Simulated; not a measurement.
# Br8Re2Hg4, PBE: a self-consistent calculation at fixed positions

Program: an electronic-structure code (development build), plane waves with its own PAW datasets. The cell is a known structure type with other elements put in, at an estimated volume. It was generated, and needn't be a real material.

## Input

Lengths are in Å, energies in eV and positions fractional. Keys for the starting density, mixing and convergence are left out.

```yaml
crystal:
  lattice:
    - [-4.063958, 6.521536, 0.0]
    - [4.063958, 0.0, 7.06869]
    - [4.063958, 6.521536, 0.0]
  atoms:
    - { symbol: Br, position: [0.2911, 0.084, 0.1729] }
    - { symbol: Br, position: [0.7929, 0.084, 0.2431] }
    - { symbol: Br, position: [0.2431, 0.416, 0.7929] }
    - { symbol: Br, position: [0.1729, 0.416, 0.2911] }
    - { symbol: Br, position: [0.7089, 0.916, 0.8271] }
    - { symbol: Br, position: [0.2071, 0.916, 0.7569] }
    - { symbol: Br, position: [0.7569, 0.584, 0.2071] }
    - { symbol: Br, position: [0.8271, 0.584, 0.7089] }
    - { symbol: Re, position: [0.125, 0.25, 0.125] }
    - { symbol: Re, position: [0.875, 0.75, 0.875] }
    - { symbol: Hg, position: [0.4472, 0.25, 0.4472] }
    - { symbol: Hg, position: [0.8028, 0.25, 0.8028] }
    - { symbol: Hg, position: [0.5528, 0.75, 0.5528] }
    - { symbol: Hg, position: [0.1972, 0.75, 0.1972] }
kpoints:
  mp_grid: { grid: [3, 3, 3], shift: [0.0, 0.0, 0.0] }
magnetization:
  spin_polarized: false
scf:
  occupations: { method: gaussian, width: 0.0393 }
  lower_state_search: "off"
hamiltonian:
  pseudopotentials: { kind: paw }
  xc: pbe
basis:
  ecutwfc: 420
```

## Result

- Free energy: -99244.5107 eV per cell, -7088.8936 eV per atom (its zero depends on the PAW datasets)
- Energy extrapolated to zero smearing: -99244.5084 eV per cell
- Valence electrons: 166
- k-points at the start of the run: 8
- Spin: not polarised

Electrons near each atom are the smooth valence density's integral over a sphere (radii in Å: Br 1.40, Re 1.40, Hg 1.40). The spheres may overlap, only waves up to 11 Å⁻¹ are summed, and the values aren't ionic charges.

| Atom | Electrons |
|---|---|
| Br 1 | 6.51 |
| Br 2 | 6.51 |
| Br 3 | 6.51 |
| Br 4 | 6.51 |
| Br 5 | 6.51 |
| Br 6 | 6.51 |
| Br 7 | 6.51 |
| Br 8 | 6.51 |
| Re 9 | 14.77 |
| Re 10 | 14.77 |
| Hg 11 | 18.66 |
| Hg 12 | 18.66 |
| Hg 13 | 18.66 |
| Hg 14 | 18.66 |

Long-wave Fourier components of the smooth valence density, as its integral over the cell times exp(-iG·r), in electrons:

| h k l | d, Å | Re | Im |
|---|---|---|---|
| 0 0 1 | 6.199 | 2.11 | 0.00 |
| 0 1 1 | 6.199 | -2.11 | 0.00 |
| 1 0 0 | 6.199 | 2.11 | 0.00 |
| 1 -1 0 | 6.199 | 2.11 | 0.00 |
| 1 -1 1 | 4.793 | -12.7 | 0.00 |
| 1 1 1 | 4.793 | 12.7 | 0.00 |
| 0 1 -1 | 3.891 | 7.41 | 0.00 |
| 0 2 1 | 3.891 | -7.41 | 0.00 |
| 1 1 0 | 3.891 | -7.41 | 0.00 |
| 1 -2 0 | 3.891 | -7.41 | 0.00 |
| 1 0 2 | 3.700 | -56.8 | 0.00 |
| 1 1 2 | 3.700 | -56.8 | 0.00 |
| 2 0 1 | 3.700 | -56.8 | 0.00 |
| 2 -1 1 | 3.700 | 56.8 | 0.00 |

This state isn't known to be the ground state.
